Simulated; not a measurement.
# Gd8Ir2, PBE: a self-consistent calculation at fixed positions

Program: an electronic-structure code (development build), plane waves with its own PAW datasets. The cell is a known structure type with other elements put in, at an estimated volume. It was generated, and needn't be a real material.

## Input

Lengths are in Å, energies in eV and positions fractional. Keys for the starting density, mixing and convergence are left out.

```yaml
crystal:
  lattice:
    - [-4.466914, 4.466914, 4.105768]
    - [4.466914, -4.466914, 4.105768]
    - [4.466914, 4.466914, -4.105768]
  atoms:
    - { symbol: Gd, position: [0.2351, 0.9308, 0.3043] }
    - { symbol: Gd, position: [0.6808, 0.8765, 0.1957] }
    - { symbol: Gd, position: [0.6265, 0.9308, 0.6957] }
    - { symbol: Gd, position: [0.6808, 0.4851, 0.8043] }
    - { symbol: Gd, position: [0.5149, 0.3192, 0.1957] }
    - { symbol: Gd, position: [0.0692, 0.7649, 0.6957] }
    - { symbol: Gd, position: [0.1235, 0.3192, 0.8043] }
    - { symbol: Gd, position: [0.0692, 0.3735, 0.3043] }
    - { symbol: Ir, position: [0.0, 0.0, 0.0] }
    - { symbol: Ir, position: [0.75, 0.25, 0.5] }
kpoints:
  mp_grid: { grid: [3, 3, 3], shift: [0.0, 0.0, 0.0] }
magnetization:
  spin_polarized: false
scf:
  occupations: { method: fermi_dirac }
  lower_state_search: "off"
hamiltonian:
  pseudopotentials: { kind: paw }
  xc: pbe
basis:
  ecutwfc: 420
```

## Result

- Free energy: -98476.4121 eV per cell, -9847.6412 eV per atom (its zero depends on the PAW datasets)
- Energy extrapolated to zero smearing: -98473.0262 eV per cell
- Valence electrons: 178
- k-points at the start of the run: 6
- Spin: not polarised

Electrons near each atom are the smooth valence density's integral over a sphere (radii in Å: Gd 1.40, Ir 1.40). The spheres may overlap, only waves up to 11 Å⁻¹ are summed, and the values aren't ionic charges.

| Atom | Electrons |
|---|---|
| Gd 1 | 15.87 |
| Gd 2 | 15.87 |
| Gd 3 | 15.87 |
| Gd 4 | 15.87 |
| Gd 5 | 15.87 |
| Gd 6 | 15.87 |
| Gd 7 | 15.87 |
| Gd 8 | 15.87 |
| Ir 9 | 16.04 |
| Ir 10 | 16.04 |

Long-wave Fourier components of the smooth valence density, as its integral over the cell times exp(-iG·r), in electrons:

| h k l | d, Å | Re | Im |
|---|---|---|---|
| 0 1 0 | 6.046 | 16.2 | -16.2 |
| 0 1 -1 | 6.046 | 16.2 | 16.2 |
| 1 0 0 | 6.046 | 16.2 | 16.2 |
| 1 0 -1 | 6.046 | 16.2 | -16.2 |
| 1 -1 1 | 4.467 | 38.9 | 0.00 |
| 1 -1 -1 | 4.467 | 38.9 | 0.00 |
| 0 1 1 | 3.593 | -8.10 | -8.10 |
| 0 1 -2 | 3.593 | -8.10 | 8.10 |
| 1 0 1 | 3.593 | -8.10 | 8.10 |
| 1 0 -2 | 3.593 | -8.10 | -8.10 |
| 1 -2 0 | 3.593 | -8.10 | 8.10 |
| 1 -2 1 | 3.593 | -8.10 | -8.10 |
| 2 -1 0 | 3.593 | -8.10 | 8.10 |
| 2 -1 -1 | 3.593 | -8.10 | -8.10 |

This state isn't known to be the ground state.
